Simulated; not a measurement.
# Co4Ta2, PBE: a self-consistent calculation at fixed positions

Program: an electronic-structure code (development build), plane waves with its own PAW datasets. The cell is strained, with displaced atoms. It was generated, and needn't be a real material.

## Input

Lengths are in Å, energies in eV and positions fractional. Keys for the starting density, mixing and convergence are left out.

```yaml
crystal:
  lattice:
    - [-0.025727, 3.27597, 3.373793]
    - [3.496908, -0.142512, 3.490578]
    - [3.311412, 3.20726, 0.042983]
  atoms:
    - { symbol: Co, position: [0.625979, 0.641072, 0.631905] }
    - { symbol: Co, position: [0.129639, 0.648487, 0.589966] }
    - { symbol: Co, position: [0.590705, 0.656929, 0.11749] }
    - { symbol: Co, position: [0.600343, 0.153713, 0.600632] }
    - { symbol: Ta, position: [0.013484, 0.970034, 0.059919] }
    - { symbol: Ta, position: [0.232731, 0.239303, 0.263294] }
kpoints:
  mp_grid: { grid: [5, 5, 5], shift: [0.0, 0.0, 0.5] }
magnetization:
  spin_polarized: false
scf:
  occupations: { method: fermi_dirac }
  lower_state_search: "off"
hamiltonian:
  pseudopotentials: { kind: paw }
  xc: pbe
basis:
  ecutwfc: 420
```

## Result

- Free energy: -40369.5777 eV per cell, -6728.2630 eV per atom (its zero depends on the PAW datasets)
- Energy extrapolated to zero smearing: -40369.4379 eV per cell
- Valence electrons: 94
- k-points at the start of the run: 63
- Spin: not polarised

Electrons near each atom are the smooth valence density's integral over a sphere (radii in Å: Co 1.39, Ta 1.40). The spheres may overlap, only waves up to 11 Å⁻¹ are summed, and the values aren't ionic charges.

| Atom | Electrons |
|---|---|
| Co 1 | 17.25 |
| Co 2 | 17.42 |
| Co 3 | 17.38 |
| Co 4 | 17.20 |
| Ta 5 | 11.45 |
| Ta 6 | 11.23 |

Long-wave Fourier components of the smooth valence density, as its integral over the cell times exp(-iG·r), in electrons:

| h k l | d, Å | Re | Im |
|---|---|---|---|
| 0 1 0 | 4.072 | -8.10 | 15.7 |
| 1 0 0 | 3.893 | -14.2 | 6.55 |
| 1 1 1 | 3.848 | -8.76 | -17.6 |
| 0 0 1 | 3.787 | -15.2 | 5.30 |
| 0 1 1 | 3.409 | 1.35 | -1.30 |
| 1 1 0 | 3.407 | 1.57 | -0.68 |
| 1 0 1 | 3.308 | -3.37 | -3.54 |
| 1 2 1 | 2.467 | 10.1 | 1.03 |
| 1 -1 0 | 2.451 | 9.37 | -0.59 |
| 0 1 -1 | 2.397 | 8.88 | 5.02 |
| 1 0 -1 | 2.357 | 9.45 | 3.52 |
| 2 1 1 | 2.350 | 8.03 | 6.83 |
| 1 1 2 | 2.304 | 7.36 | 3.99 |
| 0 2 1 | 2.118 | 19.1 | 16.8 |

This state isn't known to be the ground state.
